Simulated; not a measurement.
# BrNi, PBE: a self-consistent calculation at fixed positions

Program: an electronic-structure code (development build), plane waves with its own PAW datasets. The cell is a known structure type with other elements put in, at an estimated volume. It was generated, and needn't be a real material.

## Input

Lengths are in Å, energies in eV and positions fractional. Keys for the starting density, mixing and convergence are left out.

```yaml
crystal:
  lattice:
    - [0.0, 2.782018, 2.782018]
    - [2.782018, 0.0, 2.782018]
    - [2.782018, 2.782018, 0.0]
  atoms:
    - { symbol: Br, position: [0.5, 0.5, 0.5] }
    - { symbol: Ni, position: [0.0, 0.0, 0.0] }
kpoints:
  mp_grid: { grid: [6, 6, 6], shift: [0.0, 0.0, 0.0] }
magnetization:
  spin_polarized: false
scf:
  occupations: { method: fermi_dirac }
  lower_state_search: "off"
hamiltonian:
  pseudopotentials: { kind: paw }
  xc: pbe
basis:
  ecutwfc: 420
```

## Result

- Free energy: -8622.1656 eV per cell, -4311.0828 eV per atom (its zero depends on the PAW datasets)
- Energy extrapolated to zero smearing: -8622.1054 eV per cell
- Valence electrons: 25
- k-points at the start of the run: 16
- Spin: not polarised

Electrons near each atom are the smooth valence density's integral over a sphere (radii in Å: Br 1.40, Ni 1.38). The spheres may overlap, only waves up to 11 Å⁻¹ are summed, and the values aren't ionic charges.

| Atom | Electrons |
|---|---|
| Br 1 | 6.00 |
| Ni 2 | 17.00 |

Long-wave Fourier components of the smooth valence density, as its integral over the cell times exp(-iG·r), in electrons:

| h k l | d, Å | Re | Im |
|---|---|---|---|
| 0 0 1 | 3.212 | 10.9 | 0.00 |
| 0 1 0 | 3.212 | 10.9 | 0.00 |
| 1 0 0 | 3.212 | 10.9 | 0.00 |
| 1 1 1 | 3.212 | 10.9 | 0.00 |
| 0 1 1 | 2.782 | 15.5 | 0.00 |
| 1 0 1 | 2.782 | 15.5 | 0.00 |
| 1 1 0 | 2.782 | 15.5 | 0.00 |
| 0 1 -1 | 1.967 | 11.1 | 0.00 |
| 1 0 -1 | 1.967 | 11.1 | 0.00 |
| 1 1 2 | 1.967 | 11.1 | 0.00 |
| 1 2 1 | 1.967 | 11.1 | 0.00 |
| 1 -1 0 | 1.967 | 11.1 | 0.00 |
| 2 1 1 | 1.967 | 11.1 | 0.00 |
| 1 1 -1 | 1.678 | 8.90 | 0.00 |

This state isn't known to be the ground state.
